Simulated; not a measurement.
# Re4Co4B4, PBE: a self-consistent calculation at fixed positions

Program: an electronic-structure code (development build), plane waves with its own PAW datasets. The cell matches entry 1511055 of the Crystallography Open Database, at 1.025 times its volume per atom.

## Input

Lengths are in Å, energies in eV and positions fractional. Keys for the starting density, mixing and convergence are left out.

```yaml
crystal:
  lattice:
    - [5.694539, 0.0, 0.0]
    - [0.0, 3.247541, 0.0]
    - [0.0, 0.0, 6.608005]
  atoms:
    - { symbol: Re, position: [0.021, 0.25, 0.18] }
    - { symbol: Re, position: [0.479, 0.75, 0.68] }
    - { symbol: Re, position: [0.521, 0.25, 0.32] }
    - { symbol: Re, position: [0.979, 0.75, 0.82] }
    - { symbol: Co, position: [0.142, 0.25, 0.561] }
    - { symbol: Co, position: [0.358, 0.75, 0.061] }
    - { symbol: Co, position: [0.642, 0.25, 0.939] }
    - { symbol: Co, position: [0.858, 0.75, 0.439] }
    - { symbol: B, position: [0.765, 0.25, 0.623] }
    - { symbol: B, position: [0.735, 0.75, 0.123] }
    - { symbol: B, position: [0.265, 0.25, 0.877] }
    - { symbol: B, position: [0.235, 0.75, 0.377] }
kpoints:
  mp_grid: { grid: [3, 6, 3], shift: [0.0, 0.0, 0.0] }
magnetization:
  spin_polarized: false
scf:
  occupations: { method: fermi_dirac }
  lower_state_search: "off"
hamiltonian:
  pseudopotentials: { kind: paw }
  xc: pbe
basis:
  ecutwfc: 420
```

## Result

- Free energy: -64603.7697 eV per cell, -5383.6475 eV per atom (its zero depends on the PAW datasets)
- Energy extrapolated to zero smearing: -64603.6259 eV per cell
- Valence electrons: 140
- k-points at the start of the run: 16
- Spin: not polarised

Electrons near each atom are the smooth valence density's integral over a sphere (radii in Å: Re 1.40, Co 1.39, B 1.15). The spheres may overlap, only waves up to 11 Å⁻¹ are summed, and the values aren't ionic charges.

| Atom | Electrons |
|---|---|
| Re 1 | 13.89 |
| Re 2 | 13.89 |
| Re 3 | 13.89 |
| Re 4 | 13.89 |
| Co 5 | 17.68 |
| Co 6 | 17.68 |
| Co 7 | 17.68 |
| Co 8 | 17.68 |
| B 9 | 3.15 |
| B 10 | 3.15 |
| B 11 | 3.15 |
| B 12 | 3.15 |

Long-wave Fourier components of the smooth valence density, as its integral over the cell times exp(-iG·r), in electrons:

| h k l | d, Å | Re | Im |
|---|---|---|---|
| 1 0 1 | 4.314 | -15.9 | 0.00 |
| 1 0 -1 | 4.314 | -15.9 | 0.00 |
| 0 0 2 | 3.304 | 15.4 | 0.00 |
| 0 1 1 | 2.915 | -6.47 | 0.00 |
| 0 1 -1 | 2.915 | 6.47 | 0.00 |
| 1 0 2 | 2.858 | -24.7 | 0.00 |
| 1 0 -2 | 2.858 | 24.7 | 0.00 |
| 2 0 0 | 2.847 | 14.4 | 0.00 |
| 2 0 1 | 2.615 | 10.0 | 0.00 |
| 2 0 -1 | 2.615 | -10.0 | 0.00 |
| 1 1 1 | 2.595 | 29.0 | 0.00 |
| 1 1 -1 | 2.595 | 29.0 | 0.00 |
| 1 -1 1 | 2.595 | -29.0 | 0.00 |
| 1 -1 -1 | 2.595 | -29.0 | 0.00 |

This state isn't known to be the ground state.
